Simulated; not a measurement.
# Cs2Au2Te2, r2SCAN: a self-consistent calculation at fixed positions

Program: an electronic-structure code (development build), plane waves with its own PAW datasets. The cell matches entry 1510107 of the Crystallography Open Database, at 1.015 times its volume per atom.

## Input

Lengths are in Å, energies in eV and positions fractional. Keys for the starting density, mixing and convergence are left out.

```yaml
crystal:
  lattice:
    - [6.242036, 0.0, 0.0]
    - [0.0, 5.353619, 0.0]
    - [0.0, 0.0, 7.207838]
  atoms:
    - { symbol: Cs, position: [0.25, 0.5, 0.7107] }
    - { symbol: Cs, position: [0.75, 0.5, 0.2893] }
    - { symbol: Au, position: [0.0, 0.0, 0.0] }
    - { symbol: Au, position: [0.5, 0.0, 0.0] }
    - { symbol: Te, position: [0.25, 0.0, 0.2907] }
    - { symbol: Te, position: [0.75, 0.0, 0.7093] }
kpoints:
  mp_grid: { grid: [3, 4, 3], shift: [0.0, 0.5, 0.5] }
magnetization:
  spin_polarized: false
scf:
  occupations: { method: fermi_dirac }
  lower_state_search: "off"
hamiltonian:
  pseudopotentials: { kind: paw }
  xc: r2scan
basis:
  ecutwfc: 500
```

## Result

- Free energy: -51693.4922 eV per cell, -8615.5820 eV per atom (its zero depends on the PAW datasets)
- Energy extrapolated to zero smearing: -51693.4922 eV per cell
- Valence electrons: 88
- k-points at the start of the run: 8
- Spin: not polarised

Electrons near each atom are the smooth valence density's integral over a sphere (radii in Å: Cs 1.40, Au 1.40, Te 1.40). The spheres may overlap, only waves up to 11 Å⁻¹ are summed, and the values aren't ionic charges.

| Atom | Electrons |
|---|---|
| Cs 1 | 6.68 |
| Cs 2 | 6.68 |
| Au 3 | 17.90 |
| Au 4 | 17.90 |
| Te 5 | 14.19 |
| Te 6 | 14.19 |

Long-wave Fourier components of the smooth valence density, as its integral over the cell times exp(-iG·r), in electrons:

| h k l | d, Å | Re | Im |
|---|---|---|---|
| 0 0 1 | 7.208 | 24.0 | 0.00 |
| 0 1 0 | 5.354 | 46.8 | 0.00 |
| 1 0 1 | 4.719 | -13.9 | 0.00 |
| 1 0 -1 | 4.719 | 13.9 | 0.00 |
| 0 1 1 | 4.298 | 26.1 | 0.00 |
| 0 1 -1 | 4.298 | 26.1 | 0.00 |
| 0 0 2 | 3.604 | 0.72 | 0.00 |
| 1 1 1 | 3.540 | -28.3 | 0.00 |
| 1 1 -1 | 3.540 | 28.3 | 0.00 |
| 1 -1 1 | 3.540 | -28.3 | 0.00 |
| 1 -1 -1 | 3.540 | 28.3 | 0.00 |
| 1 0 2 | 3.121 | 6.61 | 0.00 |
| 1 0 -2 | 3.121 | -6.61 | 0.00 |
| 2 0 0 | 3.121 | -1.64 | 0.00 |

This state isn't known to be the ground state.
